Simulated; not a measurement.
# Tl2Ti2O6, a composed functional: a self-consistent calculation at fixed positions

Program: an electronic-structure code (development build), plane waves with its own PAW datasets. The cell is a known structure type with other elements put in, then strained and with its atoms displaced. It was generated, and needn't be a real material.

## Input

Lengths are in Å, energies in eV and positions fractional. Keys for the starting density, mixing and convergence are left out.

```yaml
crystal:
  lattice:
    - [5.670692, 0.031257, -0.030538]
    - [-2.808276, 4.92485, -0.030719]
    - [-2.854479, 1.582234, 5.249201]
  atoms:
    - { symbol: Tl, position: [0.375868, 0.667768, 0.080551] }
    - { symbol: Tl, position: [0.614495, 0.345287, 0.919469] }
    - { symbol: Ti, position: [0.162577, 0.870696, 0.426295] }
    - { symbol: Ti, position: [0.864815, 0.150056, 0.587731] }
    - { symbol: O, position: [0.547596, 0.767195, 0.726465] }
    - { symbol: O, position: [0.219539, 0.068766, 0.736705] }
    - { symbol: O, position: [0.941554, 0.425374, 0.742501] }
    - { symbol: O, position: [0.460214, 0.23334, 0.243008] }
    - { symbol: O, position: [0.794255, 0.967414, 0.262553] }
    - { symbol: O, position: [0.033978, 0.563021, 0.281982] }
kpoints:
  mp_grid: { grid: [4, 4, 4], shift: [0.0, 0.0, 0.0] }
magnetization:
  spin_polarized: false
scf:
  occupations: { method: fermi_dirac }
  lower_state_search: "off"
hamiltonian:
  pseudopotentials: { kind: paw }
  xc: { exchange: r2scan, correlation: pbe }
basis:
  ecutwfc: 500
```

## Result

- Free energy: -31336.4735 eV per cell, -3133.6473 eV per atom (its zero depends on the PAW datasets)
- Energy extrapolated to zero smearing: -31336.4454 eV per cell
- Valence electrons: 86
- k-points at the start of the run: 36
- Spin: not polarised

Electrons near each atom are the smooth valence density's integral over a sphere (radii in Å: Tl 1.40, Ti 1.40, O 0.95). The spheres may overlap, only waves up to 11 Å⁻¹ are summed, and the values aren't ionic charges.

| Atom | Electrons |
|---|---|
| Tl 1 | 11.19 |
| Tl 2 | 11.20 |
| Ti 3 | 10.71 |
| Ti 4 | 10.86 |
| O 5 | 5.62 |
| O 6 | 5.68 |
| O 7 | 5.61 |
| O 8 | 5.61 |
| O 9 | 5.61 |
| O 10 | 5.60 |

Long-wave Fourier components of the smooth valence density, as its integral over the cell times exp(-iG·r), in electrons:

| h k l | d, Å | Re | Im |
|---|---|---|---|
| 0 0 1 | 5.248 | -1.87 | 0.69 |
| 0 1 0 | 4.738 | 3.04 | -1.81 |
| 1 0 0 | 4.689 | -0.76 | -0.44 |
| 1 -1 -1 | 4.674 | 3.87 | -2.11 |
| 1 0 -1 | 4.220 | -13.2 | 0.17 |
| 1 -1 0 | 4.157 | -10.7 | -0.10 |
| 0 1 1 | 4.150 | -6.53 | -1.05 |
| 0 1 -1 | 3.107 | -23.4 | 0.03 |
| 1 -1 -2 | 3.067 | -24.5 | 0.13 |
| 1 0 1 | 3.051 | -23.6 | 0.73 |
| 1 1 0 | 2.861 | 15.7 | -2.78 |
| 2 -1 -1 | 2.835 | 12.8 | 1.42 |
| 1 -2 -1 | 2.834 | 13.7 | 1.16 |
| 1 0 -2 | 2.678 | -3.68 | -3.47 |

This state isn't known to be the ground state.
